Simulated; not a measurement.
# Fe4, PBE: a self-consistent calculation at fixed positions

Program: an electronic-structure code (development build), plane waves with its own PAW datasets. The cell is a known structure type with other elements put in, at an estimated volume. It was generated, and needn't be a real material.

## Input

Lengths are in Å, energies in eV and positions fractional. Keys for the starting density, mixing and convergence are left out.

```yaml
crystal:
  lattice:
    - [3.63683866, 0.0, 0.0]
    - [0.0, 3.63683866, 0.0]
    - [0.0, 0.0, 3.63683866]
  atoms:
    - { symbol: Fe, position: [0.0, 0.0, 0.0], spin: 3.44, spin_axis: [-0.73404, -0.30484, -0.60684] }
    - { symbol: Fe, position: [0.0, 0.5, 0.5], spin: 3.44, spin_axis: [0.55864, -0.51437, 0.65065] }
    - { symbol: Fe, position: [0.5, 0.0, 0.5], spin: 3.44, spin_axis: [-0.76072, 0.58483, -0.28155] }
    - { symbol: Fe, position: [0.5, 0.5, 0.0], spin: 3.44, spin_axis: [-0.38186, 0.63227, 0.6741] }
kpoints:
  mp_grid: { grid: [5, 5, 5], shift: [0.0, 0.0, 0.0] }
magnetization:
  noncollinear: true
  spin_orbit: false
scf:
  occupations: { method: cold, width: 0.0432 }
hamiltonian:
  pseudopotentials: { kind: paw }
  xc: pbe
basis:
  ecutwfc: 420
```

## Result

The moments were held by a constraint that the input above leaves out: spin_locking {"lock_directions": true}.

- Free energy: -17921.3061 eV per cell, -4480.3265 eV per atom (its zero depends on the PAW datasets)
- Energy extrapolated to zero smearing: -17921.3054 eV per cell
- Valence electrons: 64
- k-points at the start of the run: 27
- Spin: spinor wavefunctions
- Total spin moment of the cell: about (-2.2, 0.4, 1.0) μB

Electrons near each atom are the smooth valence density's integral over a sphere (radii in Å: Fe 1.40). The spheres may overlap, only waves up to 11 Å⁻¹ are summed, and the values aren't ionic charges. The spin moments are the program's own, under a smooth weight round each atom that overlaps its neighbours', so an atom can show some of a neighbour's spin and they needn't add up to the total.

| Atom | Electrons | Spin moment (x, y, z), μB |
|---|---|---|
| Fe 1 | 15.87 | -1.39, -0.57, -1.13 |
| Fe 2 | 15.84 | 1.18, -1.10, 1.39 |
| Fe 3 | 15.89 | -1.27, 0.97, -0.46 |
| Fe 4 | 15.88 | -0.68, 1.10, 1.18 |

Long-wave Fourier components of the smooth valence density, as its integral over the cell times exp(-iG·r), in electrons:

| h k l | d, Å | Re | Im |
|---|---|---|---|
| 0 1 0 | 3.637 | 0.02 | 0.00 |
| 1 0 0 | 3.637 | -0.04 | 0.00 |
| 1 1 1 | 2.100 | 34.9 | 0.00 |
| 1 1 -1 | 2.100 | 34.9 | 0.00 |
| 1 -1 1 | 2.100 | 34.9 | 0.00 |
| 1 -1 -1 | 2.100 | 34.9 | 0.00 |
| 0 0 2 | 1.818 | 30.2 | 0.00 |
| 0 2 0 | 1.818 | 30.2 | 0.00 |
| 2 0 0 | 1.818 | 30.2 | 0.00 |
| 1 2 0 | 1.626 | 0.04 | 0.00 |
| 1 -2 0 | 1.626 | 0.04 | 0.00 |
| 0 2 2 | 1.286 | 18.4 | 0.00 |
| 0 2 -2 | 1.286 | 18.4 | 0.00 |
| 2 0 2 | 1.286 | 18.4 | 0.00 |
